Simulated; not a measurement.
# Na2F2, r2SCAN: a self-consistent calculation at fixed positions

Program: an electronic-structure code (development build), plane waves with its own PAW datasets. The cell is strained, with displaced atoms. It was generated, and needn't be a real material.

## Input

Lengths are in Å, energies in eV and positions fractional. Keys for the starting density, mixing and convergence are left out.

```yaml
crystal:
  lattice:
    - [-4.541898, 2.311325, 2.236293]
    - [2.299639, -0.022802, 2.316476]
    - [2.275932, 2.320387, 0.000905]
  atoms:
    - { symbol: Na, position: [0.988289, 0.986816, 0.968627] }
    - { symbol: Na, position: [0.498538, 0.499747, 0.492667] }
    - { symbol: F, position: [0.250106, 0.743665, 0.729669] }
    - { symbol: F, position: [0.74873, 0.239448, 0.264317] }
kpoints:
  mp_grid: { grid: [4, 6, 6], shift: [0.0, 0.0, 0.0] }
magnetization:
  spin_polarized: false
scf:
  occupations: { method: fermi_dirac, width: 0.0971 }
  lower_state_search: "off"
hamiltonian:
  pseudopotentials: { kind: paw }
  xc: r2scan
basis:
  ecutwfc: 500
```

## Result

- Free energy: -4602.7110 eV per cell, -1150.6777 eV per atom (its zero depends on the PAW datasets)
- Energy extrapolated to zero smearing: -4602.7110 eV per cell
- Valence electrons: 32
- k-points at the start of the run: 76
- Spin: not polarised

Electrons near each atom are the smooth valence density's integral over a sphere (radii in Å: Na 1.40, F 0.96). The spheres may overlap, only waves up to 11 Å⁻¹ are summed, and the values aren't ionic charges.

| Atom | Electrons |
|---|---|
| Na 1 | 8.48 |
| Na 2 | 8.48 |
| F 3 | 6.75 |
| F 4 | 6.76 |

Long-wave Fourier components of the smooth valence density, as its integral over the cell times exp(-iG·r), in electrons:

| h k l | d, Å | Re | Im |
|---|---|---|---|
| 1 0 0 | 5.255 | -0.08 | 0.49 |
| 0 0 1 | 2.800 | -1.29 | 0.95 |
| 0 1 0 | 2.797 | 0.12 | 0.53 |
| 1 -1 -1 | 2.762 | 0.93 | -1.15 |
| 1 -1 0 | 2.688 | 2.30 | 0.51 |
| 0 1 1 | 2.654 | 2.13 | 1.31 |
| 1 0 -1 | 2.651 | 2.32 | -0.86 |
| 2 0 0 | 2.627 | 2.26 | 0.97 |
| 1 0 1 | 2.324 | 20.9 | 2.11 |
| 1 1 0 | 2.296 | 20.9 | 1.50 |
| 2 -1 -1 | 2.279 | 20.7 | -1.53 |
| 2 -1 0 | 2.126 | -0.05 | 0.26 |
| 1 1 1 | 2.106 | -1.11 | 1.55 |
| 2 0 -1 | 2.088 | 0.98 | -0.14 |

This state isn't known to be the ground state.
